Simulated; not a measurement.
# Tb2Ge2S8K2, PBE: a self-consistent calculation at fixed positions

Program: an electronic-structure code (development build), plane waves with its own PAW datasets. The cell is strained, with displaced atoms. It was generated, and needn't be a real material.

## Input

Lengths are in Å, energies in eV and positions fractional. Keys for the starting density, mixing and convergence are left out.

```yaml
crystal:
  lattice:
    - [6.612056, 0.149697, 0.041683]
    - [0.153722, 6.687774, -0.004402]
    - [-2.66874, -0.067049, 8.178591]
  atoms:
    - { symbol: Tb, position: [0.233732, 0.128921, 0.550915] }
    - { symbol: Tb, position: [0.777656, 0.637809, 0.450966] }
    - { symbol: Ge, position: [0.223592, 0.603425, 0.330826] }
    - { symbol: Ge, position: [0.780787, 0.101013, 0.678138] }
    - { symbol: S, position: [0.009267, 0.868667, 0.284869] }
    - { symbol: S, position: [0.979609, 0.3796, 0.699203] }
    - { symbol: S, position: [0.025627, 0.852035, 0.719743] }
    - { symbol: S, position: [0.96627, 0.36823, 0.278661] }
    - { symbol: S, position: [0.573002, 0.094434, 0.838651] }
    - { symbol: S, position: [0.412887, 0.598558, 0.168241] }
    - { symbol: S, position: [0.576198, 0.038952, 0.420723] }
    - { symbol: S, position: [0.424687, 0.543837, 0.579951] }
    - { symbol: K, position: [0.263434, 0.121644, 0.067041] }
    - { symbol: K, position: [0.737082, 0.621082, 0.93732] }
kpoints:
  mp_grid: { grid: [3, 3, 3], shift: [0.5, 0.5, 0.0] }
magnetization:
  spin_polarized: false
scf:
  occupations: { method: fermi_dirac }
  lower_state_search: "off"
hamiltonian:
  pseudopotentials: { kind: paw }
  xc: pbe
basis:
  ecutwfc: 420
```

## Result

- Free energy: -38775.6685 eV per cell, -2769.6906 eV per atom (its zero depends on the PAW datasets)
- Energy extrapolated to zero smearing: -38774.8119 eV per cell
- Valence electrons: 132
- k-points at the start of the run: 14
- Spin: not polarised

Electrons near each atom are the smooth valence density's integral over a sphere (radii in Å: Tb 1.40, Ge 1.40, S 1.32, K 1.40). The spheres may overlap, only waves up to 11 Å⁻¹ are summed, and the values aren't ionic charges.

| Atom | Electrons |
|---|---|
| Tb 1 | 16.72 |
| Tb 2 | 16.78 |
| Ge 3 | 13.52 |
| Ge 4 | 13.30 |
| S 5 | 5.38 |
| S 6 | 5.34 |
| S 7 | 5.36 |
| S 8 | 5.33 |
| S 9 | 5.33 |
| S 10 | 5.39 |
| S 11 | 5.35 |
| S 12 | 5.36 |
| K 13 | 7.81 |
| K 14 | 7.81 |

Long-wave Fourier components of the smooth valence density, as its integral over the cell times exp(-iG·r), in electrons:

| h k l | d, Å | Re | Im |
|---|---|---|---|
| 0 0 1 | 8.195 | -39.2 | 0.05 |
| 0 1 0 | 6.683 | 0.22 | 1.62 |
| 1 0 0 | 6.294 | 9.84 | 0.02 |
| 1 0 -1 | 5.940 | 10.0 | 0.69 |
| 0 1 -1 | 5.184 | -18.4 | -22.1 |
| 0 1 1 | 5.175 | 19.0 | 20.2 |
| 1 1 0 | 4.683 | -13.4 | -4.32 |
| 1 1 -1 | 4.535 | 6.30 | -1.99 |
| 1 -1 0 | 4.487 | 11.0 | -6.53 |
| 1 0 1 | 4.389 | -24.5 | 0.28 |
| 1 -1 -1 | 4.350 | -5.11 | -1.12 |
| 0 0 2 | 4.098 | 5.10 | -0.37 |
| 1 0 -2 | 4.041 | 0.01 | -0.14 |
| 1 1 1 | 3.718 | 6.62 | 1.62 |

This state isn't known to be the ground state.
